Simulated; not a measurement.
# Ca3Sn6, a composed functional: a self-consistent calculation at fixed positions

Program: an electronic-structure code (development build), plane waves with its own PAW datasets. The cell is a known structure type with other elements put in, then strained and with its atoms displaced. It was generated, and needn't be a real material.

## Input

Lengths are in Å, energies in eV and positions fractional. Keys for the starting density, mixing and convergence are left out.

```yaml
crystal:
  lattice:
    - [2.98642, 5.005391, -0.052766]
    - [-2.89262, 4.951236, -0.01299]
    - [-0.054314, -0.05184, 7.838076]
  atoms:
    - { symbol: Ca, position: [0.496471, 0.514676, 0.511849] }
    - { symbol: Ca, position: [0.511229, 0.98959, 0.83406] }
    - { symbol: Ca, position: [0.042347, 0.463671, 0.155108] }
    - { symbol: Sn, position: [0.16816, 0.183237, 0.500698] }
    - { symbol: Sn, position: [0.819185, 0.368743, 0.835883] }
    - { symbol: Sn, position: [0.658792, 0.156763, 0.175953] }
    - { symbol: Sn, position: [0.811543, 0.850228, 0.505555] }
    - { symbol: Sn, position: [0.153567, 0.682104, 0.841223] }
    - { symbol: Sn, position: [0.324373, 0.851269, 0.169149] }
kpoints:
  mp_grid: { grid: [2, 2, 2], shift: [0, 0, 0] }
magnetization:
  spin_polarized: false
scf:
  occupations: { method: cold, width: 0.1227 }
hamiltonian:
  pseudopotentials: { kind: paw }
  xc:
    exchange: pbe
    correlation: pbe
    exx: { coeff: 0.395, omega: 0.254 }
basis:
  ecutwfc: 420
```

## Result

The hybrid ran on the mesh above. Its free energy and density were then corrected to a 4×4×3 mesh, by adding the change that a PBE run showed between the two meshes.

- Free energy: -41640.6622 eV per cell, -4626.7402 eV per atom (its zero depends on the PAW datasets)
- Valence electrons: 114
- k-points at the start of the run: 8
- Spin: not polarised

Electrons near each atom are the smooth valence density's integral over a sphere (radii in Å: Ca 1.40, Sn 1.40). The spheres may overlap, only waves up to 11 Å⁻¹ are summed, and the values aren't ionic charges.

| Atom | Electrons |
|---|---|
| Ca 1 | 8.49 |
| Ca 2 | 8.52 |
| Ca 3 | 8.54 |
| Sn 4 | 12.23 |
| Sn 5 | 12.25 |
| Sn 6 | 12.22 |
| Sn 7 | 12.22 |
| Sn 8 | 12.24 |
| Sn 9 | 12.24 |

Long-wave Fourier components of the smooth valence density, as its integral over the cell times exp(-iG·r), in electrons:

| h k l | d, Å | Re | Im |
|---|---|---|---|
| 0 0 1 | 7.837 | 0.52 | 0.62 |
| 1 0 0 | 5.103 | 1.78 | -0.69 |
| 0 1 0 | 5.021 | 4.28 | -0.07 |
| 1 1 0 | 4.977 | -0.78 | -0.20 |
| 1 0 -1 | 4.313 | 2.56 | -7.31 |
| 1 0 1 | 4.241 | -4.50 | 4.07 |
| 0 1 1 | 4.237 | -7.86 | -7.44 |
| 1 1 -1 | 4.227 | 4.92 | -0.26 |
| 0 1 -1 | 4.218 | -0.09 | 9.76 |
| 1 1 1 | 4.177 | 7.11 | -0.04 |
| 0 0 2 | 3.918 | 0.77 | -0.80 |
| 1 0 -2 | 3.136 | 5.99 | -5.24 |
| 1 1 -2 | 3.099 | -6.78 | -0.73 |
| 0 1 2 | 3.097 | -1.77 | -5.24 |

This state isn't known to be the ground state.
